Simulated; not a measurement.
# YbN, r2SCAN +U with spin-orbit coupling: a self-consistent calculation at fixed positions

Program: an electronic-structure code (development build), plane waves with its own PAW datasets. The cell is a known structure type with other elements put in, at an estimated volume. It was generated, and needn't be a real material.

## Input

Lengths are in Å, energies in eV and positions fractional. Keys for the starting density, mixing and convergence are left out.

```yaml
crystal:
  lattice:
    - [0.0, 2.34599265, 2.34599265]
    - [2.34599265, 0.0, 2.34599265]
    - [2.34599265, 2.34599265, 0.0]
  atoms:
    - { symbol: Yb, position: [0.0, 0.0, 0.0] }
    - { symbol: "N", position: [0.5, 0.5, 0.5] }
kpoints:
  mp_grid: { grid: [7, 7, 7], shift: [0.0, 0.0, 0.0] }
magnetization:
  noncollinear: true
  spin_orbit: true
scf:
  occupations: { method: fermi_dirac }
hamiltonian:
  pseudopotentials: { kind: paw_fr }
  xc: r2scan
  hubbard:
    projectors: all-electron-ortho-atomic
    sites: [{ species: Yb, l: f, u: 2.9, j: 0.78 }]
basis:
  ecutwfc: 500
```

## Result

- Free energy: -14169.2750 eV per cell, -7084.6375 eV per atom (its zero depends on the PAW datasets)
- Energy extrapolated to zero smearing: -14169.2215 eV per cell
- Valence electrons: 29
- k-points at the start of the run: 20
- Spin: spinor wavefunctions, with every site's spin moment under 0.01 μB

Electrons near each atom are the smooth valence density's integral over a sphere (radii in Å: Yb 1.40, N 1.02). The spheres may overlap, only waves up to 11 Å⁻¹ are summed, and the values aren't ionic charges.

| Atom | Electrons |
|---|---|
| Yb 1 | 22.34 |
| N 2 | 4.93 |

Eigenvalues of the Hubbard occupation matrices (spin and orbital together):

- Yb 1 4f: 0.79 0.79 0.95 0.95 0.95 0.95 0.98 0.98 0.99 0.99 0.99 0.99 1.00 1.00

Long-wave Fourier components of the smooth valence density, as its integral over the cell times exp(-iG·r), in electrons:

| h k l | d, Å | Re | Im |
|---|---|---|---|
| 0 0 1 | 2.709 | 12.2 | 0.00 |
| 0 1 0 | 2.709 | 12.2 | 0.00 |
| 1 0 0 | 2.709 | 12.2 | 0.00 |
| 1 1 1 | 2.709 | 12.2 | 0.00 |
| 0 1 1 | 2.346 | 16.5 | 0.00 |
| 1 0 1 | 2.346 | 16.5 | 0.00 |
| 1 1 0 | 2.346 | 16.5 | 0.00 |
| 0 1 -1 | 1.659 | 10.6 | 0.00 |
| 1 0 -1 | 1.659 | 10.6 | 0.00 |
| 1 1 2 | 1.659 | 10.6 | 0.00 |
| 1 -1 0 | 1.659 | 10.6 | 0.00 |
| 1 2 1 | 1.659 | 10.6 | 0.00 |
| 2 1 1 | 1.659 | 10.6 | 0.00 |
| 0 1 2 | 1.415 | 6.29 | 0.00 |

A later search on this cell and these settings reached a state 277 meV per atom lower, so the state above isn't the ground state.
